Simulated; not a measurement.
# TeIBi, PBE with spin-orbit coupling: a self-consistent calculation at fixed positions

Program: an electronic-structure code (development build), plane waves with its own PAW datasets. The cell is strained, with displaced atoms. It was generated, and needn't be a real material.

## Input

Lengths are in Å, energies in eV and positions fractional. Keys for the starting density, mixing and convergence are left out.

```yaml
crystal:
  lattice:
    - [4.389545, -0.00056, 0.000207]
    - [-2.195257, 3.801902, 0.000152]
    - [0.000325, 0.000464, 6.904227]
  atoms:
    - { symbol: Te, position: [0.659557, 0.316379, 0.447252] }
    - { symbol: I, position: [0.384089, 0.698311, 0.714196] }
    - { symbol: Bi, position: [0.093842, 0.050239, 0.963333] }
kpoints:
  mp_grid: { grid: [5, 5, 3], shift: [0.0, 0.0, 0.0] }
magnetization:
  noncollinear: true
  spin_orbit: true
scf:
  occupations: { method: fermi_dirac }
hamiltonian:
  pseudopotentials: { kind: paw_fr }
  xc: pbe
basis:
  ecutwfc: 420
```

## Result

- Free energy: -26935.4413 eV per cell, -8978.4804 eV per atom (its zero depends on the PAW datasets)
- Energy extrapolated to zero smearing: -26935.4087 eV per cell
- Valence electrons: 48
- k-points at the start of the run: 38
- Spin: spinor wavefunctions, with every site's spin moment under 0.01 μB

Electrons near each atom are the smooth valence density's integral over a sphere (radii in Å: Te 1.40, I 1.40, Bi 1.40). The spheres may overlap, only waves up to 11 Å⁻¹ are summed, and the values aren't ionic charges.

| Atom | Electrons |
|---|---|
| Te 1 | 14.00 |
| I 2 | 15.02 |
| Bi 3 | 12.79 |

Long-wave Fourier components of the smooth valence density, as its integral over the cell times exp(-iG·r), in electrons:

| h k l | d, Å | Re | Im |
|---|---|---|---|
| 0 0 1 | 6.904 | -4.23 | 13.0 |
| 1 -1 0 | 3.802 | -1.45 | -1.00 |
| 0 1 0 | 3.802 | 0.94 | -1.97 |
| 1 0 0 | 3.801 | -6.79 | -3.96 |
| 0 0 2 | 3.452 | 6.24 | 5.67 |
| 1 -1 1 | 3.330 | 2.48 | 3.11 |
| 0 1 1 | 3.330 | 0.29 | 3.75 |
| 1 -1 -1 | 3.330 | 26.5 | 3.94 |
| 1 0 1 | 3.330 | 25.0 | -15.7 |
| 0 1 -1 | 3.330 | 25.3 | 4.09 |
| 1 0 -1 | 3.330 | 3.08 | -6.74 |
| 0 1 2 | 2.556 | 14.4 | -13.0 |
| 1 -1 2 | 2.556 | 13.5 | -12.5 |
| 1 -1 -2 | 2.556 | -3.08 | -15.6 |

This state isn't known to be the ground state.
